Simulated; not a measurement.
# Mg2Cu4O6, r2SCAN: a self-consistent calculation at fixed positions

Program: an electronic-structure code (development build), plane waves with its own PAW datasets. The cell matches entry 2002199 of the Crystallography Open Database, at 1.020 times its volume per atom.

## Input

Lengths are in Å, energies in eV and positions fractional. Keys for the starting density, mixing and convergence are left out.

```yaml
crystal:
  lattice:
    - [4.027139, 0.0, 0.0]
    - [0.0, 9.413438, 0.0]
    - [0.0, 0.0, 3.211643]
  atoms:
    - { symbol: Mg, position: [0.25, 0.25, 0.369] }
    - { symbol: Mg, position: [0.75, 0.75, 0.631] }
    - { symbol: Cu, position: [0.75, 0.086, 0.82] }
    - { symbol: Cu, position: [0.75, 0.414, 0.82] }
    - { symbol: Cu, position: [0.25, 0.914, 0.18] }
    - { symbol: Cu, position: [0.25, 0.586, 0.18] }
    - { symbol: O, position: [0.75, 0.25, 0.453] }
    - { symbol: O, position: [0.25, 0.75, 0.547] }
    - { symbol: O, position: [0.25, 0.094, 0.869] }
    - { symbol: O, position: [0.25, 0.406, 0.869] }
    - { symbol: O, position: [0.75, 0.906, 0.131] }
    - { symbol: O, position: [0.75, 0.594, 0.131] }
kpoints:
  mp_grid: { grid: [5, 2, 6], shift: [0.5, 0.5, 0.5] }
magnetization:
  spin_polarized: false
scf:
  occupations: { method: fermi_dirac }
  lower_state_search: "off"
hamiltonian:
  pseudopotentials: { kind: paw }
  xc: r2scan
basis:
  ecutwfc: 500
```

## Result

- Free energy: -33790.6663 eV per cell, -2815.8889 eV per atom (its zero depends on the PAW datasets)
- Energy extrapolated to zero smearing: -33790.5798 eV per cell
- Valence electrons: 132
- k-points at the start of the run: 9
- Spin: not polarised

Electrons near each atom are the smooth valence density's integral over a sphere (radii in Å: Mg 1.40, Cu 1.40, O 0.95). The spheres may overlap, only waves up to 11 Å⁻¹ are summed, and the values aren't ionic charges.

| Atom | Electrons |
|---|---|
| Mg 1 | 9.54 |
| Mg 2 | 9.54 |
| Cu 3 | 18.90 |
| Cu 4 | 18.90 |
| Cu 5 | 18.90 |
| Cu 6 | 18.90 |
| O 7 | 5.76 |
| O 8 | 5.76 |
| O 9 | 5.71 |
| O 10 | 5.71 |
| O 11 | 5.71 |
| O 12 | 5.71 |

Long-wave Fourier components of the smooth valence density, as its integral over the cell times exp(-iG·r), in electrons:

| h k l | d, Å | Re | Im |
|---|---|---|---|
| 0 2 0 | 4.707 | 12.2 | 0.00 |
| 1 1 0 | 3.703 | 15.7 | 0.00 |
| 1 -1 0 | 3.703 | -15.7 | 0.00 |
| 0 0 1 | 3.212 | 19.1 | 0.00 |
| 0 1 1 | 3.040 | 21.3 | 0.00 |
| 0 1 -1 | 3.040 | -21.3 | 0.00 |
| 0 2 1 | 2.653 | 32.1 | 0.00 |
| 0 2 -1 | 2.653 | 32.1 | 0.00 |
| 1 0 1 | 2.511 | -43.8 | 0.00 |
| 1 0 -1 | 2.511 | 43.8 | 0.00 |
| 1 3 0 | 2.475 | 42.7 | 0.00 |
| 1 -3 0 | 2.475 | -42.7 | 0.00 |
| 1 1 1 | 2.426 | 7.14 | 0.00 |
| 1 1 -1 | 2.426 | 7.14 | 0.00 |

This state isn't known to be the ground state.
